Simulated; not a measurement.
# S4Nb2Sn2, PBE +U: a self-consistent calculation at fixed positions

Program: an electronic-structure code (development build), plane waves with its own PAW datasets. The cell is strained, with displaced atoms. It was generated, and needn't be a real material.

## Input

Lengths are in Å, energies in eV and positions fractional. Keys for the starting density, mixing and convergence are left out.

```yaml
crystal:
  lattice:
    - [3.432247, -0.007494, 0.051771]
    - [-1.722614, 2.89481, 0.049164]
    - [0.270538, 0.452854, 17.205416]
  atoms:
    - { symbol: S, position: [0.008187, 0.974548, 0.167954] }
    - { symbol: S, position: [0.005764, 0.984287, 0.657823] }
    - { symbol: S, position: [0.058485, 0.043063, 0.338433] }
    - { symbol: S, position: [0.016359, 0.98395, 0.832232] }
    - { symbol: Nb, position: [0.368046, 0.67908, 0.25193], spin: 1.0 }
    - { symbol: Nb, position: [0.659144, 0.354768, 0.752807], spin: -1.0 }
    - { symbol: Sn, position: [0.036911, 0.036758, 0.000696] }
    - { symbol: Sn, position: [0.959596, 0.967625, 0.507648] }
kpoints:
  mp_grid: { grid: [6, 6, 1], shift: [0.0, 0.0, 0.5] }
magnetization:
  spin_polarized: true
scf:
  occupations: { method: fermi_dirac, width: 0.0482 }
hamiltonian:
  pseudopotentials: { kind: paw }
  xc: pbe
  hubbard:
    projectors: all-electron-ortho-atomic
    sites: [{ species: Nb, l: d, u: 2.2, j: 0.53 }]
    double_counting: amf
basis:
  ecutwfc: 420
```

## Result

- Free energy: -24767.4497 eV per cell, -3095.9312 eV per atom (its zero depends on the PAW datasets)
- Energy extrapolated to zero smearing: -24767.4346 eV per cell
- Valence electrons: 78
- k-points at the start of the run: 20
- Spin: collinear, with every site's spin moment under 0.01 μB

Electrons near each atom are the smooth valence density's integral over a sphere (radii in Å: S 1.32, Nb 1.40, Sn 1.40). The spheres may overlap, only waves up to 11 Å⁻¹ are summed, and the values aren't ionic charges.

| Atom | Electrons |
|---|---|
| S 1 | 5.57 |
| S 2 | 5.48 |
| S 3 | 5.54 |
| S 4 | 5.65 |
| Nb 5 | 11.65 |
| Nb 6 | 11.62 |
| Sn 7 | 12.05 |
| Sn 8 | 12.09 |

Long-wave Fourier components of the smooth valence density, as the integral over the cell of the density times exp(-iG·r), in electrons:

| h k l | d, Å | Re | Im |
|---|---|---|---|
| 0 0 1 | 17.182 | -0.43 | 0.52 |
| 0 0 2 | 8.591 | -8.16 | -0.73 |
| 0 0 3 | 5.727 | -0.13 | 1.87 |
| 0 0 4 | 4.295 | 29.9 | -3.47 |
| 0 0 5 | 3.436 | 1.98 | 1.80 |
| 1 -1 0 | 2.957 | 21.3 | -1.36 |
| 1 0 0 | 2.942 | 17.3 | -0.55 |
| 1 0 1 | 2.926 | -11.2 | -1.97 |
| 1 -1 -1 | 2.914 | -12.6 | -1.34 |
| 1 -1 1 | 2.914 | 12.1 | -0.24 |
| 0 1 0 | 2.888 | 18.1 | 0.76 |
| 1 0 -1 | 2.875 | 10.7 | -4.55 |
| 0 1 1 | 2.873 | 9.93 | -3.77 |
| 0 0 6 | 2.864 | 12.2 | -0.94 |

This state isn't known to be the ground state.
